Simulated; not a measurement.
# Ca2H2Ga2, r2SCAN: a self-consistent calculation at fixed positions

Program: an electronic-structure code (development build), plane waves with its own PAW datasets. The cell is a known structure type with other elements put in, then strained and with its atoms displaced. It was generated, and needn't be a real material.

## Input

Lengths are in Å, energies in eV and positions fractional. Keys for the starting density, mixing and convergence are left out.

```yaml
crystal:
  lattice:
    - [3.623941, 0.041505, -0.034565]
    - [0.041505, 3.594622, 0.055759]
    - [-0.061581, 0.099342, 6.392342]
  atoms:
    - { symbol: Ca, position: [0.053246, 0.48188, 0.179173] }
    - { symbol: Ca, position: [0.541815, 0.927096, 0.886236] }
    - { symbol: H, position: [0.005898, 0.969643, 0.00301] }
    - { symbol: H, position: [0.507495, 0.501615, 0.958344] }
    - { symbol: Ga, position: [0.962331, 0.461512, 0.693184] }
    - { symbol: Ga, position: [0.470452, 0.98085, 0.291397] }
kpoints:
  mp_grid: { grid: [5, 5, 3], shift: [0.0, 0.5, 0.5] }
magnetization:
  spin_polarized: false
scf:
  occupations: { method: fermi_dirac }
  lower_state_search: "off"
hamiltonian:
  pseudopotentials: { kind: paw }
  xc: r2scan
basis:
  ecutwfc: 500
```

## Result

- Free energy: -11252.2820 eV per cell, -1875.3803 eV per atom (its zero depends on the PAW datasets)
- Energy extrapolated to zero smearing: -11252.2398 eV per cell
- Valence electrons: 48
- k-points at the start of the run: 38
- Spin: not polarised

Electrons near each atom are the smooth valence density's integral over a sphere (radii in Å: Ca 1.40, H 0.66, Ga 1.40). The spheres may overlap, only waves up to 11 Å⁻¹ are summed, and the values aren't ionic charges.

| Atom | Electrons |
|---|---|
| Ca 1 | 8.95 |
| Ca 2 | 9.20 |
| H 3 | 0.75 |
| H 4 | 0.79 |
| Ga 5 | 11.88 |
| Ga 6 | 12.14 |

Long-wave Fourier components of the smooth valence density, as its integral over the cell times exp(-iG·r), in electrons:

| h k l | d, Å | Re | Im |
|---|---|---|---|
| 0 0 1 | 6.389 | 4.83 | -2.24 |
| 1 0 0 | 3.623 | -0.32 | 0.05 |
| 0 1 0 | 3.593 | -0.37 | 1.13 |
| 0 0 2 | 3.195 | -16.6 | 0.16 |
| 1 0 -1 | 3.178 | 3.81 | -8.41 |
| 0 1 1 | 3.174 | 3.13 | -6.56 |
| 1 0 1 | 3.125 | -9.18 | 8.41 |
| 0 1 -1 | 3.090 | 1.37 | 11.1 |
| 1 1 0 | 2.581 | -23.3 | -6.12 |
| 1 -1 0 | 2.522 | -22.8 | 4.45 |
| 0 1 2 | 2.425 | -1.58 | 17.5 |
| 1 0 -2 | 2.420 | -1.94 | 18.0 |
| 1 1 1 | 2.401 | 2.77 | 3.61 |
| 1 1 -1 | 2.386 | -2.29 | -0.19 |

This state isn't known to be the ground state.
